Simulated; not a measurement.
# K2Cd8P6, PBE: a self-consistent calculation at fixed positions

Program: an electronic-structure code (development build), plane waves with its own PAW datasets. The cell is a slab in vacuum. It was generated, and needn't be a real material.

## Input

Lengths are in Å, energies in eV and positions fractional. Keys for the starting density, mixing and convergence are left out.

```yaml
crystal:
  lattice:
    - [12.161859, 0.0, 0.0]
    - [-2.065116, 11.313197, 0.0]
    - [0.0, 0.0, 18.77780273]
  atoms:
    - { symbol: K, position: [0.48506, 0.355004, 0.45077688] }
    - { symbol: K, position: [0.495683, 0.01876, 0.52214732] }
    - { symbol: Cd, position: [0.286827, 0.761301, 0.49282737] }
    - { symbol: Cd, position: [0.253898, 0.391981, 0.5691407] }
    - { symbol: Cd, position: [0.725466, 0.633371, 0.47579092] }
    - { symbol: Cd, position: [0.729823, 0.278323, 0.56603263] }
    - { symbol: Cd, position: [0.916119, 0.265467, 0.43094912] }
    - { symbol: Cd, position: [0.905874, 0.886699, 0.50621751] }
    - { symbol: Cd, position: [0.089837, 0.522124, 0.4574668] }
    - { symbol: Cd, position: [0.08852, 0.125559, 0.5539898] }
    - { symbol: P, position: [0.67635, 0.211137, 0.42651568] }
    - { symbol: P, position: [0.681807, 0.830771, 0.50574578] }
    - { symbol: P, position: [0.301099, 0.591116, 0.46877119] }
    - { symbol: P, position: [0.302562, 0.195402, 0.54595461] }
    - { symbol: P, position: [0.9801, 0.688421, 0.48597014] }
    - { symbol: P, position: [0.006542, 0.3316, 0.57348432] }
kpoints:
  mp_grid: { grid: [2, 2, 1], shift: [0.5, 0.0, 0.0] }
magnetization:
  spin_polarized: false
scf:
  occupations: { method: fermi_dirac }
hamiltonian:
  pseudopotentials: { kind: paw }
  xc: pbe
basis:
  ecutwfc: 420
efield:
  axis: 3
  dipole_correction: true
```

## Result

- Free energy: -73634.0614 eV per cell, -4602.1288 eV per atom (its zero depends on the PAW datasets)
- Energy extrapolated to zero smearing: -73633.8312 eV per cell
- Valence electrons: 208
- k-points at the start of the run: 2
- Spin: not polarised

Electrons near each atom are the smooth valence density's integral over a sphere (radii in Å: K 1.40, Cd 1.40, P 1.39). The spheres may overlap, only waves up to 11 Å⁻¹ are summed, and the values aren't ionic charges.

| Atom | Electrons |
|---|---|
| K 1 | 7.82 |
| K 2 | 7.80 |
| Cd 3 | 18.94 |
| Cd 4 | 18.64 |
| Cd 5 | 18.61 |
| Cd 6 | 18.54 |
| Cd 7 | 18.52 |
| Cd 8 | 18.61 |
| Cd 9 | 18.66 |
| Cd 10 | 18.62 |
| P 11 | 4.04 |
| P 12 | 4.12 |
| P 13 | 4.77 |
| P 14 | 4.26 |
| P 15 | 4.12 |
| P 16 | 4.02 |

Long-wave Fourier components of the smooth valence density, as its integral over the cell times exp(-iG·r), in electrons:

| h k l | d, Å | Re | Im |
|---|---|---|---|
| 0 0 1 | 18.778 | -196 | 4.96 |
| 1 0 0 | 11.964 | 40.8 | -0.89 |
| 0 1 0 | 11.313 | -22.6 | -24.8 |
| 1 0 1 | 10.090 | -29.1 | -0.91 |
| 1 0 -1 | 10.090 | -46.8 | 2.90 |
| 0 1 1 | 9.690 | 32.5 | 25.8 |
| 0 1 -1 | 9.690 | 7.81 | 10.6 |
| 0 0 2 | 9.389 | 162 | -8.12 |
| 1 -1 0 | 9.074 | -4.68 | 23.5 |
| 1 -1 1 | 8.170 | 2.69 | -8.48 |
| 1 -1 -1 | 8.170 | 4.14 | -32.7 |
| 1 1 0 | 7.569 | 5.58 | 2.31 |
| 1 0 2 | 7.386 | 14.7 | 2.40 |
| 1 0 -2 | 7.386 | 45.2 | -4.79 |

This state isn't known to be the ground state.
